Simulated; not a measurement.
# Zn2C2O6, a composed functional: a self-consistent calculation at fixed positions

Program: an electronic-structure code (development build), plane waves with its own PAW datasets. The cell is a slab in vacuum. It was generated, and needn't be a real material.

## Input

Lengths are in Å, energies in eV and positions fractional. Keys for the starting density, mixing and convergence are left out.

```yaml
crystal:
  lattice:
    - [4.526276, 0.0, 0.0]
    - [2.359064, 5.022866, 0.0]
    - [0.0, 0.0, 12.558774]
  atoms:
    - { symbol: Zn, position: [0.626119, 0.854801, 0.258345] }
    - { symbol: Zn, position: [0.368976, 0.41333, 0.109243] }
    - { symbol: C, position: [0.696755, 0.73965, 0.045178] }
    - { symbol: C, position: [0.986963, 0.153288, 0.186431] }
    - { symbol: O, position: [0.589319, 0.702471, 0.119651] }
    - { symbol: O, position: [0.994791, 0.709907, 0.017475] }
    - { symbol: O, position: [0.147294, 0.610704, 0.256945] }
    - { symbol: O, position: [0.110199, 0.186592, 0.105917] }
    - { symbol: O, position: [0.744168, 0.134475, 0.188556] }
    - { symbol: O, position: [0.190902, 0.079432, 0.281116] }
kpoints:
  mp_grid: { grid: [5, 4, 1], shift: [0.5, 0.5, 0.0] }
magnetization:
  spin_polarized: false
scf:
  occupations: { method: gaussian, width: 0.0604 }
  lower_state_search: "off"
hamiltonian:
  pseudopotentials: { kind: paw }
  xc:
    exchange: { pbe: { weight: 1.0, kappa: 0.524, mu: 0.1665 } }
    correlation: pbe
basis:
  ecutwfc: 420
```

## Result

- Free energy: -10442.5161 eV per cell, -1044.2516 eV per atom (its zero depends on the PAW datasets)
- Energy extrapolated to zero smearing: -10442.5060 eV per cell
- Valence electrons: 68
- k-points at the start of the run: 10
- Spin: not polarised

Electrons near each atom are the smooth valence density's integral over a sphere (radii in Å: Zn 1.40, C 1.06, O 0.95). The spheres may overlap, only waves up to 11 Å⁻¹ are summed, and the values aren't ionic charges.

| Atom | Electrons |
|---|---|
| Zn 1 | 11.63 |
| Zn 2 | 11.32 |
| C 3 | 5.62 |
| C 4 | 6.46 |
| O 5 | 6.18 |
| O 6 | 5.74 |
| O 7 | 5.37 |
| O 8 | 6.07 |
| O 9 | 6.21 |
| O 10 | 5.74 |

Long-wave Fourier components of the smooth valence density, as its integral over the cell times exp(-iG·r), in electrons:

| h k l | d, Å | Re | Im |
|---|---|---|---|
| 0 0 1 | 12.559 | 29.1 | -49.1 |
| 0 0 2 | 6.279 | -15.9 | -27.0 |
| 0 1 0 | 5.023 | 2.43 | 5.51 |
| 0 1 1 | 4.664 | -5.20 | -4.64 |
| 0 1 -1 | 4.664 | -7.92 | 7.27 |
| 0 0 3 | 4.186 | -5.39 | 1.23 |
| 1 1 0 | 4.156 | -9.32 | 3.82 |
| 1 0 0 | 4.097 | -1.55 | -1.95 |
| 1 1 1 | 3.946 | -1.54 | 11.2 |
| 1 1 -1 | 3.946 | -2.09 | -1.32 |
| 0 1 2 | 3.922 | -18.2 | 7.33 |
| 0 1 -2 | 3.922 | -5.50 | -5.34 |
| 1 0 1 | 3.895 | -1.11 | 2.99 |
| 1 0 -1 | 3.895 | 1.29 | -4.31 |

This state isn't known to be the ground state.
